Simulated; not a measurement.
# Bi4La2AuIr, PBEsol: a self-consistent calculation at fixed positions

Program: an electronic-structure code (development build), plane waves with its own PAW datasets. The cell is a crystal's, with a point defect. It was generated, and needn't be a real material.

## Input

Lengths are in Å, energies in eV and positions fractional. Keys for the starting density, mixing and convergence are left out.

```yaml
crystal:
  lattice:
    - [4.62105, -0.013173, 0.026687]
    - [-0.013173, 4.671676, 0.036842]
    - [0.057357, 0.079183, 9.806848]
  atoms:
    - { symbol: Bi, position: [0.259467, 0.294535, 0.807495] }
    - { symbol: Bi, position: [0.784222, 0.757209, 0.155986] }
    - { symbol: La, position: [0.701075, 0.735171, 0.757767] }
    - { symbol: La, position: [0.264843, 0.286231, 0.233779] }
    - { symbol: Bi, position: [0.762668, 0.259373, 0.508853] }
    - { symbol: Bi, position: [0.295848, 0.723351, 0.491016] }
    - { symbol: Au, position: [0.754595, 0.234395, 0.981768] }
    - { symbol: Ir, position: [0.246365, 0.799568, 0.982565] }
kpoints:
  mp_grid: { grid: [4, 4, 2], shift: [0.0, 0.5, 0.5] }
magnetization:
  spin_polarized: false
scf:
  occupations: { method: fermi_dirac }
  lower_state_search: "off"
hamiltonian:
  pseudopotentials: { kind: paw }
  xc: pbesol
basis:
  ecutwfc: 420
```

## Result

- Free energy: -86100.2468 eV per cell, -10762.5308 eV per atom (its zero depends on the PAW datasets)
- Energy extrapolated to zero smearing: -86100.1559 eV per cell
- Valence electrons: 118
- k-points at the start of the run: 16
- Spin: not polarised

Electrons near each atom are the smooth valence density's integral over a sphere (radii in Å: Bi 1.40, La 1.40, Au 1.40, Ir 1.40). The spheres may overlap, only waves up to 11 Å⁻¹ are summed, and the values aren't ionic charges.

| Atom | Electrons |
|---|---|
| Bi 1 | 12.98 |
| Bi 2 | 12.97 |
| La 3 | 8.33 |
| La 4 | 8.21 |
| Bi 5 | 12.89 |
| Bi 6 | 12.91 |
| Au 7 | 17.90 |
| Ir 8 | 15.87 |

Long-wave Fourier components of the smooth valence density, as its integral over the cell times exp(-iG·r), in electrons:

| h k l | d, Å | Re | Im |
|---|---|---|---|
| 0 0 1 | 9.805 | 20.3 | 5.34 |
| 0 0 2 | 4.903 | 24.4 | 2.83 |
| 0 1 0 | 4.671 | -1.72 | -1.89 |
| 1 0 0 | 4.621 | -2.58 | 1.75 |
| 0 1 1 | 4.244 | 14.2 | -1.88 |
| 1 0 1 | 4.199 | 8.48 | -0.46 |
| 0 1 -1 | 4.191 | -0.60 | 1.39 |
| 1 0 -1 | 4.161 | -1.07 | 6.51 |
| 0 1 2 | 3.409 | 16.9 | -0.38 |
| 1 0 2 | 3.382 | 14.2 | 3.12 |
| 0 1 -2 | 3.355 | -5.20 | 1.42 |
| 1 0 -2 | 3.343 | -13.3 | 7.76 |
| 1 -1 0 | 3.295 | -13.3 | 4.10 |
| 1 1 0 | 3.276 | 15.2 | 0.26 |

This state isn't known to be the ground state.
